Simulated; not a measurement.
# Tm2Ga4, PBE: a self-consistent calculation at fixed positions

Program: an electronic-structure code (development build), plane waves with its own PAW datasets. The cell matches entry 1522399 of the Crystallography Open Database, at 0.981 times its volume per atom.

## Input

Lengths are in Å, energies in eV and positions fractional. Keys for the starting density, mixing and convergence are left out.

```yaml
crystal:
  lattice:
    - [-2.08623578, 3.41695617, 4.00706286]
    - [2.08623578, -3.41695617, 4.00706286]
    - [2.08623578, 3.41695617, -4.00706286]
  atoms:
    - { symbol: Tm, position: [0.8116, 0.5616, 0.25], spin: 2.0 }
    - { symbol: Tm, position: [0.1884, 0.4384, 0.75], spin: 2.0 }
    - { symbol: Ga, position: [0.2117, 0.1608, 0.0509] }
    - { symbol: Ga, position: [0.6099, 0.1608, 0.4491] }
    - { symbol: Ga, position: [0.7883, 0.8392, 0.9491] }
    - { symbol: Ga, position: [0.3901, 0.8392, 0.5509] }
kpoints:
  mp_grid: { grid: [4, 5, 5], shift: [0.5, 0.0, 0.5] }
magnetization:
  spin_polarized: true
scf:
  occupations: { method: cold, width: 0.0873 }
hamiltonian:
  pseudopotentials: { kind: paw }
  xc: pbe
basis:
  ecutwfc: 420
```

## Result

- Free energy: -40958.2592 eV per cell, -6826.3765 eV per atom (its zero depends on the PAW datasets)
- Energy extrapolated to zero smearing: -40958.2581 eV per cell
- Valence electrons: 98
- k-points at the start of the run: 50
- Spin: collinear
- Total spin moment of the cell: about 2.8 μB

Electrons near each atom are the smooth valence density's integral over a sphere (radii in Å: Tm 1.40, Ga 1.40). The spheres may overlap, only waves up to 11 Å⁻¹ are summed, and the values aren't ionic charges. The spin moments are the program's own, from other spheres that don't overlap.

| Atom | Electrons | Spin moment, μB |
|---|---|---|
| Tm 1 | 20.96 | 1.38 |
| Tm 2 | 20.96 | 1.38 |
| Ga 3 | 12.27 | 0.00 |
| Ga 4 | 12.27 | 0.00 |
| Ga 5 | 12.27 | 0.00 |
| Ga 6 | 12.27 | 0.00 |

Long-wave Fourier components of the smooth valence density, as its integral over the cell times exp(-iG·r), in electrons:

| h k l | d, Å | Re | Im |
|---|---|---|---|
| 0 1 -1 | 5.200 | -2.91 | 0.00 |
| 1 0 0 | 5.200 | 2.91 | 0.00 |
| 1 1 -1 | 4.007 | 7.76 | 0.00 |
| 0 1 0 | 3.701 | -10.9 | 0.00 |
| 1 0 -1 | 3.701 | -10.9 | 0.00 |
| 1 -1 1 | 3.417 | -2.49 | 0.00 |
| 0 2 -1 | 2.662 | 30.0 | 0.00 |
| 1 1 0 | 2.662 | -30.0 | 0.00 |
| 1 1 -2 | 2.662 | 30.0 | 0.00 |
| 2 0 -1 | 2.662 | -30.0 | 0.00 |
| 0 2 -2 | 2.600 | -32.3 | 0.00 |
| 2 0 0 | 2.600 | -32.3 | 0.00 |
| 0 1 -2 | 2.510 | 39.8 | 0.00 |
| 1 0 1 | 2.510 | 39.8 | 0.00 |

This state isn't known to be the ground state. An open f shell has many self-consistent states, and a run often ends in a higher one.
